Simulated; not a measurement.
# PrPb3, PBE: a self-consistent calculation at fixed positions

Program: an electronic-structure code (development build), plane waves with its own PAW datasets. The cell is strained, with displaced atoms. It was generated, and needn't be a real material.

## Input

Lengths are in Å, energies in eV and positions fractional. Keys for the starting density, mixing and convergence are left out.

```yaml
crystal:
  lattice:
    - [4.784557, 0.0043, -4.1e-05]
    - [0.0043, 4.791274, -0.000829]
    - [-4.1e-05, -0.000829, 4.790144]
  atoms:
    - { symbol: Pr, position: [0.977639, 0.97359, 0.998811], spin: -2.93 }
    - { symbol: Pb, position: [0.047097, 0.50533, 0.439597] }
    - { symbol: Pb, position: [0.448657, 0.052451, 0.49892] }
    - { symbol: Pb, position: [0.451636, 0.504161, 0.983186] }
kpoints:
  mp_grid: { grid: [4, 4, 4], shift: [0.5, 0.0, 0.5] }
magnetization:
  spin_polarized: true
scf:
  occupations: { method: cold, width: 0.0615 }
  lower_state_search: "off"
hamiltonian:
  pseudopotentials: { kind: paw }
  xc: pbe
basis:
  ecutwfc: 420
```

## Result

- Free energy: -42654.4916 eV per cell, -10663.6229 eV per atom (its zero depends on the PAW datasets)
- Valence electrons: 55
- Spin: collinear
- Total spin moment of the cell: about -2.5 μB

Electrons near each atom are the smooth valence density's integral over a sphere (radii in Å: Pr 1.40, Pb 1.40). The spheres may overlap, only waves up to 11 Å⁻¹ are summed, and the values aren't ionic charges. The spin moments are the program's own, from other spheres that don't overlap.

| Atom | Electrons | Spin moment, μB |
|---|---|---|
| Pr 1 | 10.52 | -2.25 |
| Pb 2 | 12.19 | -0.01 |
| Pb 3 | 12.15 | 0.00 |
| Pb 4 | 12.15 | -0.01 |

Long-wave Fourier components of the smooth valence density, as the integral over the cell of the density times exp(-iG·r), in electrons:

| h k l | d, Å | Re | Im |
|---|---|---|---|
| 0 1 0 | 4.791 | -2.33 | -1.30 |
| 0 0 1 | 4.790 | -0.94 | -2.84 |
| 1 0 0 | 4.785 | -1.17 | -8.39 |
| 1 1 0 | 3.389 | -2.05 | 7.04 |
| 0 1 -1 | 3.388 | -2.15 | 1.57 |
| 0 1 1 | 3.387 | -2.01 | 5.97 |
| 1 0 -1 | 3.385 | -0.35 | 7.06 |
| 1 0 1 | 3.385 | -1.67 | -0.43 |
| 1 -1 0 | 3.382 | -0.36 | -0.42 |
| 1 1 -1 | 2.767 | 23.5 | -1.90 |
| 1 1 1 | 2.766 | 24.7 | 4.43 |
| 1 -1 1 | 2.763 | 23.3 | 7.73 |
| 1 -1 -1 | 2.763 | 22.5 | 1.35 |
| 0 2 0 | 2.396 | 19.4 | -2.93 |

This state isn't known to be the ground state. An open f shell has many self-consistent states, and a run often ends in a higher one.
